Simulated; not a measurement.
# GdO, a composed functional: a self-consistent calculation at fixed positions

Program: an electronic-structure code (development build), plane waves with its own PAW datasets. The cell is strained, with displaced atoms. It was generated, and needn't be a real material.

## Input

Lengths are in Å, energies in eV and positions fractional. Keys for the starting density, mixing and convergence are left out.

```yaml
crystal:
  lattice:
    - [0.007071, 2.62257, 2.577429]
    - [2.687841, -0.034633, 2.619133]
    - [2.659728, 2.63616, -0.00652]
  atoms:
    - { symbol: Gd, position: [0.996548, 0.965696, 0.038313], spin: 7.0 }
    - { symbol: O, position: [0.247948, 0.243961, 0.241484], spin: 0.0 }
kpoints:
  mp_grid: { grid: [6, 6, 6], shift: [0, 0, 0] }
magnetization:
  spin_polarized: true
scf:
  occupations: { method: fermi_dirac, width: 0.0285 }
hamiltonian:
  pseudopotentials: { kind: paw }
  xc: { exchange: pbesol, correlation: pbesol, exx: { coeff: 0.367 } }
basis:
  ecutwfc: 420
```

## Result

- Free energy: -9838.9060 eV per cell, -4919.4530 eV per atom (its zero depends on the PAW datasets)
- Energy extrapolated to zero smearing: -9838.9059 eV per cell
- Valence electrons: 24
- k-points at the start of the run: 112
- Spin: collinear
- Total spin moment of the cell: about 7.9 μB

Electrons near each atom are the smooth valence density's integral over a sphere (radii in Å: Gd 1.40, O 0.95). The spheres may overlap, only waves up to 11 Å⁻¹ are summed, and the values aren't ionic charges. The spin moments are the program's own, from other spheres that don't overlap.

| Atom | Electrons | Spin moment, μB |
|---|---|---|
| Gd 1 | 15.79 | 6.98 |
| O 2 | 5.77 | 0.01 |

Long-wave Fourier components of the smooth valence density, as its integral over the cell times exp(-iG·r), in electrons:

| h k l | d, Å | Re | Im |
|---|---|---|---|
| 0 1 0 | 3.088 | 10.6 | -2.32 |
| 0 0 1 | 3.044 | 10.5 | -7.04 |
| 1 1 1 | 3.034 | 10.1 | 4.49 |
| 1 0 0 | 3.023 | 10.6 | -4.31 |
| 0 1 1 | 2.670 | 5.08 | -0.63 |
| 1 0 1 | 2.646 | 4.81 | -2.31 |
| 1 1 0 | 2.601 | 4.67 | 1.94 |
| 1 -1 0 | 1.887 | 8.62 | -1.22 |
| 1 2 1 | 1.876 | 8.47 | 1.64 |
| 1 1 2 | 1.872 | 8.42 | -0.98 |
| 0 1 -1 | 1.872 | 8.04 | 2.54 |
| 1 0 -1 | 1.851 | 8.27 | 1.38 |
| 2 1 1 | 1.838 | 8.32 | 0.42 |
| 0 2 1 | 1.617 | 3.99 | 2.85 |

A later search on this cell and these settings reached a lower state, so the state above isn't the ground state.
